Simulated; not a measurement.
# CdRb2Se2O6, r2SCAN: a self-consistent calculation at fixed positions

Program: an electronic-structure code (development build), plane waves with its own PAW datasets. The cell is a known structure type with other elements put in, at an estimated volume, with no exact symmetry. It was generated, and needn't be a real material.

## Input

Lengths are in Å, energies in eV and positions fractional. Keys for the starting density, mixing and convergence are left out.

```yaml
crystal:
  lattice:
    - [5.77065027, 0.01890884, 0.10902953]
    - [-2.86894981, 4.9622063, -0.11798075]
    - [-2.75555793, 1.56421203, 6.54863401]
  atoms:
    - { symbol: Cd, position: [0.997575, 0.992784, 0.004073] }
    - { symbol: Rb, position: [0.81482, 0.189035, 0.417013] }
    - { symbol: Rb, position: [0.200212, 0.806876, 0.586782] }
    - { symbol: Se, position: [0.622426, 0.360089, 0.884525] }
    - { symbol: Se, position: [0.381779, 0.640029, 0.127802] }
    - { symbol: O, position: [0.759379, 0.250935, 0.777665] }
    - { symbol: O, position: [0.734907, 0.692888, 0.767834] }
    - { symbol: O, position: [0.283336, 0.25238, 0.776901] }
    - { symbol: O, position: [0.277155, 0.749494, 0.2326] }
    - { symbol: O, position: [0.715809, 0.74346, 0.222449] }
    - { symbol: O, position: [0.266959, 0.29382, 0.232117] }
kpoints:
  mp_grid: { grid: [4, 4, 3], shift: [0.0, 0.0, 0.0] }
magnetization:
  spin_polarized: false
scf:
  occupations: { method: tetrahedron }
  lower_state_search: "off"
hamiltonian:
  pseudopotentials: { kind: paw }
  xc: r2scan
basis:
  ecutwfc: 500
```

## Result

- Free energy: -29191.1665 eV per cell, -2653.7424 eV per atom (its zero depends on the PAW datasets)
- Valence electrons: 106
- k-points at the start of the run: 26
- Spin: not polarised

Electrons near each atom are the smooth valence density's integral over a sphere (radii in Å: Cd 1.40, Rb 1.40, Se 1.40, O 0.95). The spheres may overlap, only waves up to 11 Å⁻¹ are summed, and the values aren't ionic charges.

| Atom | Electrons |
|---|---|
| Cd 1 | 18.56 |
| Rb 2 | 7.46 |
| Rb 3 | 7.46 |
| Se 4 | 16.99 |
| Se 5 | 17.67 |
| O 6 | 5.76 |
| O 7 | 5.79 |
| O 8 | 5.78 |
| O 9 | 5.97 |
| O 10 | 5.84 |
| O 11 | 5.76 |

Long-wave Fourier components of the smooth valence density, as its integral over the cell times exp(-iG·r), in electrons:

| h k l | d, Å | Re | Im |
|---|---|---|---|
| 0 0 1 | 6.619 | 30.9 | -1.14 |
| 1 0 0 | 4.876 | -2.03 | 0.35 |
| 0 1 0 | 4.851 | 0.71 | 0.65 |
| 1 -1 -1 | 4.773 | -2.35 | -0.45 |
| 1 -1 0 | 4.529 | 16.0 | 0.70 |
| 1 0 -1 | 4.434 | 15.7 | 0.01 |
| 0 1 1 | 4.400 | 19.1 | -0.39 |
| 1 0 1 | 3.560 | -17.1 | 2.49 |
| 0 1 -1 | 3.558 | -17.2 | 0.19 |
| 1 -1 -2 | 3.436 | -16.2 | -1.06 |
| 0 0 2 | 3.310 | -7.52 | -0.36 |
| 1 -1 1 | 3.174 | 42.0 | -2.17 |
| 1 0 -2 | 3.081 | 40.8 | 1.40 |
| 0 1 2 | 3.065 | 44.5 | -1.46 |

This state isn't known to be the ground state.
